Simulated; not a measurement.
# Pb4Sr4, PBE: a self-consistent calculation at fixed positions

Program: an electronic-structure code (development build), plane waves with its own PAW datasets. The cell is a slab in vacuum. It was generated, and needn't be a real material.

## Input

Lengths are in Å, energies in eV and positions fractional. Keys for the starting density, mixing and convergence are left out.

```yaml
crystal:
  lattice:
    - [5.02418, 0.0, 0.0]
    - [2.85776, 6.228057, 0.0]
    - [0.0, 0.0, 17.534241]
  atoms:
    - { symbol: Pb, position: [0.4795, 0.131057, 0.184581] }
    - { symbol: Pb, position: [0.532368, 0.093008, 0.461293] }
    - { symbol: Pb, position: [0.611474, 0.844632, 0.056545] }
    - { symbol: Pb, position: [0.585073, 0.825225, 0.304611] }
    - { symbol: Sr, position: [0.174678, 0.683252, 0.209611] }
    - { symbol: Sr, position: [0.15877, 0.626642, 0.449077] }
    - { symbol: Sr, position: [0.833286, 0.321476, 0.065073] }
    - { symbol: Sr, position: [0.881924, 0.261071, 0.332088] }
kpoints:
  mp_grid: { grid: [4, 3, 1], shift: [0.5, 0.5, 0.0] }
magnetization:
  spin_polarized: false
scf:
  occupations: { method: fermi_dirac }
  lower_state_search: "off"
hamiltonian:
  pseudopotentials: { kind: paw }
  xc: pbe
basis:
  ecutwfc: 420
```

## Result

- Free energy: -61803.8638 eV per cell, -7725.4830 eV per atom (its zero depends on the PAW datasets)
- Energy extrapolated to zero smearing: -61803.7882 eV per cell
- Valence electrons: 96
- k-points at the start of the run: 6
- Spin: not polarised

Electrons near each atom are the smooth valence density's integral over a sphere (radii in Å: Pb 1.40, Sr 1.40). The spheres may overlap, only waves up to 11 Å⁻¹ are summed, and the values aren't ionic charges.

| Atom | Electrons |
|---|---|
| Pb 1 | 12.18 |
| Pb 2 | 12.04 |
| Pb 3 | 12.05 |
| Pb 4 | 12.18 |
| Sr 5 | 8.05 |
| Sr 6 | 7.97 |
| Sr 7 | 7.97 |
| Sr 8 | 8.00 |

Long-wave Fourier components of the smooth valence density, as its integral over the cell times exp(-iG·r), in electrons:

| h k l | d, Å | Re | Im |
|---|---|---|---|
| 0 0 1 | 17.534 | -2.24 | -58.3 |
| 0 0 2 | 8.767 | 3.19 | -1.54 |
| 0 1 0 | 6.228 | 17.7 | 3.11 |
| 0 1 1 | 5.869 | 2.38 | -7.64 |
| 0 1 -1 | 5.869 | -3.36 | 13.0 |
| 0 0 3 | 5.845 | -3.52 | -16.0 |
| 0 1 2 | 5.077 | -1.16 | -4.63 |
| 0 1 -2 | 5.077 | 2.64 | -1.10 |
| 1 1 0 | 4.745 | -21.2 | 6.82 |
| 1 1 1 | 4.580 | 0.59 | -1.29 |
| 1 1 -1 | 4.580 | -3.51 | -23.8 |
| 1 0 0 | 4.566 | -22.6 | 11.6 |
| 1 0 1 | 4.419 | 4.51 | 21.7 |
| 1 0 -1 | 4.419 | -5.92 | -4.67 |

This state isn't known to be the ground state.
